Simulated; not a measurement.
# Al2HgS4Ca4As2, PBEsol: a self-consistent calculation at fixed positions

Program: an electronic-structure code (development build), plane waves with its own PAW datasets. The cell is a stack of two films. It was generated, and needn't be a real material.

## Input

Lengths are in Å, energies in eV and positions fractional. Keys for the starting density, mixing and convergence are left out.

```yaml
crystal:
  lattice:
    - [5.189298, 0.042827, 0.041975]
    - [0.042827, 5.011616, 0.024501]
    - [0.111175, 0.064895, 13.524656]
  atoms:
    - { symbol: Al, position: [0.367657, 0.223659, 0.060591] }
    - { symbol: Hg, position: [0.858681, 0.728963, 0.05807] }
    - { symbol: Al, position: [0.859831, 0.23752, 0.288421] }
    - { symbol: S, position: [0.633717, 0.502294, 0.388879] }
    - { symbol: S, position: [0.597145, 0.980308, 0.183669] }
    - { symbol: S, position: [0.108179, 0.941387, 0.384049] }
    - { symbol: S, position: [0.146573, 0.443489, 0.185416] }
    - { symbol: Ca, position: [0.96265, 0.756666, 0.889783] }
    - { symbol: Ca, position: [0.503345, 0.249887, 0.883824] }
    - { symbol: Ca, position: [0.476564, 0.735921, 0.570743] }
    - { symbol: Ca, position: [0.976247, 0.258209, 0.726421] }
    - { symbol: As, position: [0.463363, 0.7498, 0.753247] }
    - { symbol: As, position: [0.967167, 0.236674, 0.537036] }
kpoints:
  mp_grid: { grid: [4, 4, 2], shift: [0.5, 0.0, 0.0] }
magnetization:
  spin_polarized: false
scf:
  occupations: { method: fermi_dirac, width: 0.0462 }
  lower_state_search: "off"
hamiltonian:
  pseudopotentials: { kind: paw }
  xc: pbesol
basis:
  ecutwfc: 420
```

## Result

- Free energy: -35059.6105 eV per cell, -2696.8931 eV per atom (its zero depends on the PAW datasets)
- Energy extrapolated to zero smearing: -35059.5752 eV per cell
- Valence electrons: 120
- k-points at the start of the run: 16
- Spin: not polarised

Electrons near each atom are the smooth valence density's integral over a sphere (radii in Å: Al 1.40, Hg 1.40, S 1.32, Ca 1.40, As 1.40). The spheres may overlap, only waves up to 11 Å⁻¹ are summed, and the values aren't ionic charges.

| Atom | Electrons |
|---|---|
| Al 1 | 2.12 |
| Hg 2 | 18.74 |
| Al 3 | 2.33 |
| S 4 | 5.19 |
| S 5 | 5.33 |
| S 6 | 5.09 |
| S 7 | 5.36 |
| Ca 8 | 8.74 |
| Ca 9 | 8.60 |
| Ca 10 | 8.46 |
| Ca 11 | 8.53 |
| As 12 | 14.11 |
| As 13 | 13.80 |

Long-wave Fourier components of the smooth valence density, as its integral over the cell times exp(-iG·r), in electrons:

| h k l | d, Å | Re | Im |
|---|---|---|---|
| 0 0 1 | 13.523 | 6.47 | 15.3 |
| 0 0 2 | 6.761 | 5.85 | -7.57 |
| 1 0 0 | 5.188 | 9.73 | 14.3 |
| 0 1 0 | 5.011 | -1.61 | 14.0 |
| 1 0 1 | 4.870 | 6.25 | 0.05 |
| 1 0 -1 | 4.818 | -3.75 | 18.9 |
| 0 1 1 | 4.713 | -2.84 | 19.7 |
| 0 1 -1 | 4.684 | -0.09 | 19.1 |
| 0 0 3 | 4.508 | -10.9 | -10.3 |
| 1 0 2 | 4.149 | 23.1 | 4.84 |
| 1 0 -2 | 4.084 | 13.3 | 19.2 |
| 0 1 2 | 4.044 | 4.35 | 2.17 |
| 0 1 -2 | 4.008 | -6.20 | -0.13 |
| 1 1 0 | 3.635 | -6.07 | -14.3 |

This state isn't known to be the ground state.
